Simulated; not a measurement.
# Pt2AgCu, PBE0: a self-consistent calculation at fixed positions

Program: an electronic-structure code (development build), plane waves with its own PAW datasets. The cell is a known structure type with other elements put in, at an estimated volume. It was generated, and needn't be a real material.

## Input

Lengths are in Å, energies in eV and positions fractional. Keys for the starting density, mixing and convergence are left out.

```yaml
crystal:
  lattice:
    - [0.0, 3.05321406, 0.0]
    - [3.30214093, -1.52660753, 0.0]
    - [1.971339, 0.0, -6.07183996]
  atoms:
    - { symbol: Pt, position: [0.1457, 0.2914, 0.301] }
    - { symbol: Pt, position: [0.8543, 0.7086, 0.699] }
    - { symbol: Ag, position: [0.0, 0.0, 0.0] }
    - { symbol: Cu, position: [0.5, 0.0, 0.5] }
kpoints:
  mp_grid: { grid: [4, 4, 2], shift: [0, 0, 0] }
magnetization:
  spin_polarized: false
scf:
  occupations: { method: fermi_dirac }
hamiltonian:
  pseudopotentials: { kind: paw }
  xc: pbe0
basis:
  ecutwfc: 420
```

## Result

The hybrid ran on the mesh above. Its free energy and density were then corrected to a 7×6×3 mesh, by adding the change that a PBE run showed between the two meshes.

- Free energy: -39254.1843 eV per cell, -9813.5461 eV per atom (its zero depends on the PAW datasets)
- Valence electrons: 74
- k-points at the start of the run: 14
- Spin: not polarised

Electrons near each atom are the smooth valence density's integral over a sphere (radii in Å: Pt 1.40, Ag 1.40, Cu 1.40). The spheres may overlap, only waves up to 11 Å⁻¹ are summed, and the values aren't ionic charges.

| Atom | Electrons |
|---|---|
| Pt 1 | 17.73 |
| Pt 2 | 17.73 |
| Ag 3 | 18.39 |
| Cu 4 | 21.62 |

Long-wave Fourier components of the smooth valence density, as its integral over the cell times exp(-iG·r), in electrons:

| h k l | d, Å | Re | Im |
|---|---|---|---|
| 0 0 1 | 6.072 | -10.6 | 0.00 |
| 0 1 1 | 3.226 | -21.1 | 0.00 |
| 0 1 0 | 3.141 | 22.2 | 0.00 |
| 0 0 2 | 3.036 | 9.77 | 0.00 |
| 1 0 0 | 2.746 | 10.0 | 0.00 |
| 1 -1 0 | 2.746 | 10.0 | 0.00 |
| 1 0 1 | 2.639 | 7.02 | 0.00 |
| 1 -1 -1 | 2.639 | 7.02 | 0.00 |
| 0 1 2 | 2.625 | 39.8 | 0.00 |
| 0 1 -1 | 2.493 | 15.3 | 0.00 |
| 1 0 -1 | 2.384 | 32.7 | 0.00 |
| 1 -1 1 | 2.384 | 32.7 | 0.00 |
| 1 0 2 | 2.189 | -3.03 | 0.00 |
| 1 -1 -2 | 2.189 | -3.02 | 0.00 |

This state isn't known to be the ground state.
